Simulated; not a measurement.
# Si4Tm2Ni2, r2SCAN: a self-consistent calculation at fixed positions

Program: an electronic-structure code (development build), plane waves with its own PAW datasets. The cell is a known structure type with other elements put in, at an estimated volume. It was generated, and needn't be a real material.

## Input

Lengths are in Å, energies in eV and positions fractional. Keys for the starting density, mixing and convergence are left out.

```yaml
crystal:
  lattice:
    - [4.021734, 0.0, 0.0]
    - [2.010867, -8.102187, 0.0]
    - [0.0, 0.0, -3.953063]
  atoms:
    - { symbol: Si, position: [0.2638, 0.4724, 0.25] }
    - { symbol: Si, position: [0.7362, 0.5276, 0.75] }
    - { symbol: Tm, position: [0.1117, 0.7766, 0.75] }
    - { symbol: Tm, position: [0.8883, 0.2234, 0.25] }
    - { symbol: Si, position: [0.4456, 0.1088, 0.75] }
    - { symbol: Si, position: [0.5544, 0.8912, 0.25] }
    - { symbol: Ni, position: [0.6827, 0.6346, 0.25] }
    - { symbol: Ni, position: [0.3173, 0.3654, 0.75] }
kpoints:
  mp_grid: { grid: [5, 3, 5], shift: [0.5, 0.0, 0.5] }
magnetization:
  spin_polarized: false
scf:
  occupations: { method: fermi_dirac }
  lower_state_search: standard
hamiltonian:
  pseudopotentials: { kind: paw }
  xc: r2scan
basis:
  ecutwfc: 500
```

## Result

- Free energy: -40095.7831 eV per cell, -5011.9729 eV per atom (its zero depends on the PAW datasets)
- Energy extrapolated to zero smearing: -40095.4860 eV per cell
- Valence electrons: 98
- k-points at the start of the run: 24
- Spin: not polarised

Electrons near each atom are the smooth valence density's integral over a sphere (radii in Å: Si 1.40, Tm 1.40, Ni 1.38). The spheres may overlap, only waves up to 11 Å⁻¹ are summed, and the values aren't ionic charges.

| Atom | Electrons |
|---|---|
| Si 1 | 3.89 |
| Si 2 | 3.89 |
| Tm 3 | 20.94 |
| Tm 4 | 20.94 |
| Si 5 | 3.55 |
| Si 6 | 3.55 |
| Ni 7 | 18.53 |
| Ni 8 | 18.53 |

Long-wave Fourier components of the smooth valence density, as its integral over the cell times exp(-iG·r), in electrons:

| h k l | d, Å | Re | Im |
|---|---|---|---|
| 0 1 0 | 8.102 | -17.1 | 0.00 |
| 0 2 0 | 4.051 | -33.7 | 0.00 |
| 1 0 0 | 3.903 | 11.1 | 0.00 |
| 1 1 0 | 3.903 | 11.1 | 0.00 |
| 0 1 1 | 3.553 | -10.4 | 0.00 |
| 0 1 -1 | 3.553 | 10.4 | 0.00 |
| 1 2 0 | 3.226 | 9.66 | 0.00 |
| 1 -1 0 | 3.226 | 9.66 | 0.00 |
| 0 2 1 | 2.829 | -33.9 | 0.00 |
| 0 2 -1 | 2.829 | 33.9 | 0.00 |
| 1 0 1 | 2.777 | 42.2 | 0.00 |
| 1 0 -1 | 2.777 | -42.2 | 0.00 |
| 1 1 1 | 2.777 | -42.2 | 0.00 |
| 1 1 -1 | 2.777 | 42.2 | 0.00 |

This state isn't known to be the ground state.
